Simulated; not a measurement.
# KRh2P2, PBE: a self-consistent calculation at fixed positions

Program: an electronic-structure code (development build), plane waves with its own PAW datasets. The cell is a slab in vacuum. It was generated, and needn't be a real material.

## Input

Lengths are in Å, energies in eV and positions fractional. Keys for the starting density, mixing and convergence are left out.

```yaml
crystal:
  lattice:
    - [5.365961, 0.0, 0.0]
    - [0.098007, -6.90574, 0.0]
    - [0.0, 0.0, 13.17467]
  atoms:
    - { symbol: K, position: [0.593332, 0.101546, 0.157267] }
    - { symbol: Rh, position: [0.341208, 0.604301, 0.158903] }
    - { symbol: Rh, position: [0.843565, 0.595371, 0.156648] }
    - { symbol: P, position: [0.086592, 0.348319, 0.110146] }
    - { symbol: P, position: [0.570309, 0.741036, 0.027434] }
kpoints:
  mp_grid: { grid: [4, 3, 1], shift: [0.0, 0.5, 0.0] }
magnetization:
  spin_polarized: false
scf:
  occupations: { method: fermi_dirac }
  lower_state_search: "off"
hamiltonian:
  pseudopotentials: { kind: paw }
  xc: pbe
basis:
  ecutwfc: 420
```

## Result

- Free energy: -15852.3353 eV per cell, -3170.4671 eV per atom (its zero depends on the PAW datasets)
- Energy extrapolated to zero smearing: -15852.1970 eV per cell
- Valence electrons: 53
- k-points at the start of the run: 7
- Spin: not polarised

Electrons near each atom are the smooth valence density's integral over a sphere (radii in Å: K 1.40, Rh 1.40, P 1.39). The spheres may overlap, only waves up to 11 Å⁻¹ are summed, and the values aren't ionic charges.

| Atom | Electrons |
|---|---|
| K 1 | 7.83 |
| Rh 2 | 16.17 |
| Rh 3 | 16.19 |
| P 4 | 4.51 |
| P 5 | 4.27 |

Long-wave Fourier components of the smooth valence density, as its integral over the cell times exp(-iG·r), in electrons:

| h k l | d, Å | Re | Im |
|---|---|---|---|
| 0 0 1 | 13.175 | 31.3 | -38.7 |
| 0 1 0 | 6.906 | -21.6 | 14.4 |
| 0 0 2 | 6.587 | -10.6 | -40.5 |
| 0 1 1 | 6.116 | -2.33 | 25.6 |
| 0 1 -1 | 6.116 | -21.8 | -8.32 |
| 1 0 0 | 5.365 | -5.86 | 3.46 |
| 1 0 1 | 4.969 | -1.64 | 5.59 |
| 1 0 -1 | 4.969 | -5.86 | -1.11 |
| 0 1 2 | 4.766 | 16.1 | 15.4 |
| 0 1 -2 | 4.766 | -3.37 | -19.9 |
| 0 0 3 | 4.392 | -32.0 | -10.1 |
| 1 1 0 | 4.266 | -5.77 | 1.51 |
| 1 -1 0 | 4.208 | -6.07 | 5.06 |
| 1 0 2 | 4.160 | 2.43 | 2.91 |

This state isn't known to be the ground state.
